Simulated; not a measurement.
# Cl6Rb2Ti, r2SCAN: a self-consistent calculation at fixed positions

Program: an electronic-structure code (development build), plane waves with its own PAW datasets. The cell is a crystal's, with a point defect. It was generated, and needn't be a real material.

## Input

Lengths are in Å, energies in eV and positions fractional. Keys for the starting density, mixing and convergence are left out.

```yaml
crystal:
  lattice:
    - [0.054503, 5.114081, 5.094978]
    - [4.995111, 0.096688, 5.052793]
    - [4.979345, 5.05613, 0.112454]
  atoms:
    - { symbol: Cl, position: [0.930969, 0.970124, 0.07819] }
    - { symbol: Rb, position: [0.244401, 0.208702, 0.252542] }
    - { symbol: Rb, position: [0.751662, 0.764711, 0.759601] }
    - { symbol: Cl, position: [0.790764, 0.219518, 0.224546] }
    - { symbol: Cl, position: [0.219136, 0.787275, 0.237735] }
    - { symbol: Cl, position: [0.241573, 0.773137, 0.7958] }
    - { symbol: Ti, position: [0.769676, 0.193659, 0.814767] }
    - { symbol: Cl, position: [0.246367, 0.223799, 0.791132] }
    - { symbol: Cl, position: [0.751808, 0.811144, 0.223735] }
kpoints:
  mp_grid: { grid: [3, 3, 3], shift: [0.5, 0.5, 0.0] }
magnetization:
  spin_polarized: false
scf:
  occupations: { method: fermi_dirac }
  lower_state_search: "off"
hamiltonian:
  pseudopotentials: { kind: paw }
  xc: r2scan
basis:
  ecutwfc: 500
```

## Result

- Free energy: -15560.0207 eV per cell, -1728.8912 eV per atom (its zero depends on the PAW datasets)
- Energy extrapolated to zero smearing: -15559.8978 eV per cell
- Valence electrons: 72
- k-points at the start of the run: 14
- Spin: not polarised

Electrons near each atom are the smooth valence density's integral over a sphere (radii in Å: Cl 1.28, Rb 1.40, Ti 1.40). The spheres may overlap, only waves up to 11 Å⁻¹ are summed, and the values aren't ionic charges.

| Atom | Electrons |
|---|---|
| Cl 1 | 7.30 |
| Rb 2 | 7.47 |
| Rb 3 | 7.46 |
| Cl 4 | 6.38 |
| Cl 5 | 6.30 |
| Cl 6 | 6.22 |
| Ti 7 | 10.78 |
| Cl 8 | 6.18 |
| Cl 9 | 6.82 |

Long-wave Fourier components of the smooth valence density, as its integral over the cell times exp(-iG·r), in electrons:

| h k l | d, Å | Re | Im |
|---|---|---|---|
| 1 1 1 | 5.879 | 8.12 | 3.60 |
| 1 0 0 | 5.794 | 9.76 | 5.70 |
| 0 1 0 | 5.732 | 17.8 | -2.82 |
| 0 0 1 | 5.707 | 14.7 | 0.66 |
| 1 0 1 | 5.035 | 0.47 | 1.30 |
| 1 1 0 | 5.016 | 7.24 | 4.06 |
| 0 1 1 | 4.960 | 7.98 | -4.73 |
| 2 1 1 | 3.609 | 0.98 | 3.71 |
| 1 2 1 | 3.551 | 9.76 | 6.25 |
| 1 1 2 | 3.546 | 3.15 | 2.90 |
| 1 -1 0 | 3.520 | 2.48 | 4.37 |
| 1 0 -1 | 3.502 | 8.28 | 6.40 |
| 0 1 -1 | 3.500 | 4.10 | 0.42 |
| 2 1 2 | 3.067 | 0.86 | -2.12 |

This state isn't known to be the ground state.
